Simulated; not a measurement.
# O6HSr2Ni, r2SCAN: a self-consistent calculation at fixed positions

Program: an electronic-structure code (development build), plane waves with its own PAW datasets. The cell is a known structure type with other elements put in, then strained and with its atoms displaced. It was generated, and needn't be a real material.

## Input

Lengths are in Å, energies in eV and positions fractional. Keys for the starting density, mixing and convergence are left out.

```yaml
crystal:
  lattice:
    - [1.0e-06, 5.542448, 0.003369]
    - [5.54442, 1.0e-06, 0.001472]
    - [2.771163, 2.768826, -3.950667]
  atoms:
    - { symbol: O, position: [0.251809, 0.298289, 0.976423] }
    - { symbol: O, position: [0.265867, 0.774718, 0.018732] }
    - { symbol: O, position: [0.765278, 0.723936, 0.97722] }
    - { symbol: O, position: [0.738898, 0.227903, 0.981345] }
    - { symbol: O, position: [0.270171, 0.275776, 0.462654] }
    - { symbol: O, position: [0.771537, 0.788563, 0.455317] }
    - { symbol: H, position: [0.501516, 0.524116, 0.959408] }
    - { symbol: Sr, position: [0.739113, 0.251916, 0.48873] }
    - { symbol: Sr, position: [0.247422, 0.745178, 0.499689] }
    - { symbol: Ni, position: [0.977507, 0.96302, 0.026219] }
kpoints:
  mp_grid: { grid: [4, 4, 5], shift: [0.5, 0.5, 0.5] }
magnetization:
  spin_polarized: false
scf:
  occupations: { method: cold, width: 0.0102 }
  lower_state_search: "off"
hamiltonian:
  pseudopotentials: { kind: paw }
  xc: r2scan
basis:
  ecutwfc: 500
```

## Result

- Free energy: -16377.0011 eV per cell, -1637.7001 eV per atom (its zero depends on the PAW datasets)
- Energy extrapolated to zero smearing: -16377.0010 eV per cell
- Valence electrons: 75
- k-points at the start of the run: 40
- Spin: not polarised

Electrons near each atom are the smooth valence density's integral over a sphere (radii in Å: O 0.95, H 0.66, Sr 1.40, Ni 1.38). The spheres may overlap, only waves up to 11 Å⁻¹ are summed, and the values aren't ionic charges.

| Atom | Electrons |
|---|---|
| O 1 | 5.42 |
| O 2 | 5.50 |
| O 3 | 5.47 |
| O 4 | 5.46 |
| O 5 | 5.40 |
| O 6 | 5.61 |
| H 7 | 0.31 |
| Sr 8 | 8.00 |
| Sr 9 | 8.02 |
| Ni 10 | 18.41 |

Long-wave Fourier components of the smooth valence density, as its integral over the cell times exp(-iG·r), in electrons:

| h k l | d, Å | Re | Im |
|---|---|---|---|
| 1 0 0 | 4.541 | 13.9 | 2.15 |
| 0 1 0 | 4.541 | 13.6 | 3.74 |
| 0 1 1 | 4.538 | 14.8 | 0.74 |
| 1 0 1 | 4.536 | 14.1 | -0.35 |
| 0 0 1 | 3.953 | 13.4 | -3.87 |
| 1 -1 0 | 3.920 | 12.9 | -0.72 |
| 1 1 1 | 3.920 | 12.7 | 0.85 |
| 1 1 0 | 2.785 | 12.8 | 8.73 |
| 1 -1 -1 | 2.784 | 13.0 | 1.47 |
| 1 -1 1 | 2.783 | 12.7 | -3.92 |
| 1 1 2 | 2.782 | 12.6 | -1.35 |
| 0 2 1 | 2.772 | 14.1 | 3.13 |
| 2 0 1 | 2.771 | 13.4 | 2.54 |
| 1 0 -1 | 2.381 | 11.2 | 3.64 |

This state isn't known to be the ground state.
